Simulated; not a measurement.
# In2F12TiZr, r2SCAN: a self-consistent calculation at fixed positions

Program: an electronic-structure code (development build), plane waves with its own PAW datasets. The cell is a stack of two films. It was generated, and needn't be a real material.

## Input

Lengths are in Å, energies in eV and positions fractional. Keys for the starting density, mixing and convergence are left out.

```yaml
crystal:
  lattice:
    - [5.621335, -0.048607, -0.002055]
    - [2.767033, 5.064789, -0.020485]
    - [-0.003507, -0.036993, 9.593775]
  atoms:
    - { symbol: In, position: [0.872939, 0.657229, 0.078365] }
    - { symbol: In, position: [0.198747, 0.999411, 0.328353] }
    - { symbol: F, position: [0.666771, 0.450638, 0.034219] }
    - { symbol: F, position: [0.144991, 0.342348, 0.194911] }
    - { symbol: F, position: [0.791441, 0.221573, 0.395274] }
    - { symbol: F, position: [0.097421, 0.858744, 0.15469] }
    - { symbol: F, position: [0.254981, 0.664842, 0.442501] }
    - { symbol: F, position: [0.55793, 0.855578, 0.2632] }
    - { symbol: Ti, position: [0.917069, 0.800612, 0.551361] }
    - { symbol: F, position: [0.954222, 0.289994, 0.93931] }
    - { symbol: F, position: [0.595734, 0.952154, 0.675408] }
    - { symbol: F, position: [0.403, 0.293231, 0.916024] }
    - { symbol: F, position: [0.096633, 0.985012, 0.676445] }
    - { symbol: F, position: [0.084868, 0.468234, 0.671786] }
    - { symbol: F, position: [0.436139, 0.821845, 0.938792] }
    - { symbol: Zr, position: [0.260402, 0.147464, 0.797716] }
kpoints:
  mp_grid: { grid: [4, 4, 2], shift: [0.5, 0.5, 0.0] }
magnetization:
  spin_polarized: false
scf:
  occupations: { method: fermi_dirac }
  lower_state_search: "off"
hamiltonian:
  pseudopotentials: { kind: paw }
  xc: r2scan
basis:
  ecutwfc: 500
```

## Result

- Free energy: -27646.5667 eV per cell, -1727.9104 eV per atom (its zero depends on the PAW datasets)
- Energy extrapolated to zero smearing: -27646.4068 eV per cell
- Valence electrons: 134
- k-points at the start of the run: 16
- Spin: not polarised

Electrons near each atom are the smooth valence density's integral over a sphere (radii in Å: In 1.40, F 0.96, Ti 1.40, Zr 1.40). The spheres may overlap, only waves up to 11 Å⁻¹ are summed, and the values aren't ionic charges.

| Atom | Electrons |
|---|---|
| In 1 | 11.22 |
| In 2 | 11.65 |
| F 3 | 6.73 |
| F 4 | 6.72 |
| F 5 | 6.65 |
| F 6 | 6.72 |
| F 7 | 6.74 |
| F 8 | 6.76 |
| Ti 9 | 10.84 |
| F 10 | 6.79 |
| F 11 | 6.79 |
| F 12 | 6.81 |
| F 13 | 6.80 |
| F 14 | 6.78 |
| F 15 | 6.70 |
| Zr 16 | 10.75 |

Long-wave Fourier components of the smooth valence density, as its integral over the cell times exp(-iG·r), in electrons:

| h k l | d, Å | Re | Im |
|---|---|---|---|
| 0 0 1 | 9.594 | 7.60 | -2.71 |
| 0 1 0 | 5.088 | 14.6 | 6.79 |
| 1 0 0 | 4.956 | 19.5 | -15.1 |
| 1 1 0 | 4.885 | -13.0 | -13.0 |
| 0 0 2 | 4.797 | 0.25 | -3.22 |
| 0 1 -1 | 4.510 | -27.5 | -13.3 |
| 0 1 1 | 4.481 | -5.44 | -8.11 |
| 1 0 1 | 4.409 | -5.80 | 0.03 |
| 1 0 -1 | 4.398 | -13.2 | 7.63 |
| 1 1 -1 | 4.361 | -5.54 | -3.88 |
| 1 1 1 | 4.345 | -19.6 | -28.9 |
| 0 1 -2 | 3.504 | -42.9 | 1.50 |
| 0 1 2 | 3.477 | -0.24 | 15.9 |
| 1 0 2 | 3.452 | 13.5 | -0.27 |

This state isn't known to be the ground state.
